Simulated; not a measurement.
# F6CdH, revPBE with spin-orbit coupling: a self-consistent calculation at fixed positions

Program: an electronic-structure code (development build), plane waves with its own PAW datasets. The cell is a known structure type with other elements put in, then strained and with its atoms displaced. It was generated, and needn't be a real material.

## Input

Lengths are in Å, energies in eV and positions fractional. Keys for the starting density, mixing and convergence are left out.

```yaml
crystal:
  lattice:
    - [5.128884, -0.00992, -0.015264]
    - [-2.573033, 4.455044, 0.005104]
    - [-0.007983, -2.969342, 4.632079]
  atoms:
    - { symbol: F, position: [0.415233, 0.218068, 0.226943] }
    - { symbol: F, position: [0.050609, 0.456308, 0.228191] }
    - { symbol: F, position: [0.809651, 0.83243, 0.250865] }
    - { symbol: F, position: [0.573328, 0.797753, 0.760151] }
    - { symbol: F, position: [0.963692, 0.53391, 0.730549] }
    - { symbol: F, position: [0.196086, 0.176072, 0.749959] }
    - { symbol: Cd, position: [0.480073, 0.007315, 0.521994] }
    - { symbol: H, position: [0.008237, 0.024341, 0.012724] }
kpoints:
  mp_grid: { grid: [4, 5, 4], shift: [0.0, 0.5, 0.5] }
magnetization:
  noncollinear: true
  spin_orbit: true
scf:
  occupations: { method: fermi_dirac, width: 0.0375 }
hamiltonian:
  pseudopotentials: { kind: paw_fr }
  xc: revpbe
basis:
  ecutwfc: 420
```

## Result

- Free energy: -13125.2502 eV per cell, -1640.6563 eV per atom (its zero depends on the PAW datasets)
- Energy extrapolated to zero smearing: -13125.1888 eV per cell
- Valence electrons: 63
- k-points at the start of the run: 40
- Spin: spinor wavefunctions, with every site's spin moment under 0.01 μB

Electrons near each atom are the smooth valence density's integral over a sphere (radii in Å: F 0.96, Cd 1.40, H 0.66). The spheres may overlap, only waves up to 11 Å⁻¹ are summed, and the values aren't ionic charges.

| Atom | Electrons |
|---|---|
| F 1 | 6.44 |
| F 2 | 6.48 |
| F 3 | 6.43 |
| F 4 | 6.48 |
| F 5 | 6.46 |
| F 6 | 6.48 |
| Cd 7 | 18.44 |
| H 8 | 0.25 |

Long-wave Fourier components of the smooth valence density, as its integral over the cell times exp(-iG·r), in electrons:

| h k l | d, Å | Re | Im |
|---|---|---|---|
| 0 0 1 | 4.630 | -14.2 | 2.28 |
| 1 -1 0 | 4.245 | -10.5 | -1.45 |
| 0 1 -1 | 4.239 | -11.1 | -2.63 |
| 1 0 0 | 4.219 | -9.80 | -3.01 |
| 1 0 -1 | 3.748 | 11.6 | 3.52 |
| 0 1 0 | 3.745 | 12.5 | -1.42 |
| 1 -1 1 | 3.740 | 11.7 | -0.56 |
| 1 -1 -1 | 2.744 | 16.0 | 5.36 |
| 0 1 -2 | 2.739 | 17.1 | 0.82 |
| 1 0 1 | 2.727 | 14.0 | -1.11 |
| 1 -2 1 | 2.572 | -1.41 | 0.78 |
| 2 -1 0 | 2.564 | 0.51 | 3.47 |
| 1 1 -1 | 2.564 | -3.47 | 3.36 |
| 1 0 -2 | 2.361 | -12.8 | -2.04 |

A later search on this cell and these settings reached a state 66 meV per atom lower, so the state above isn't the ground state.
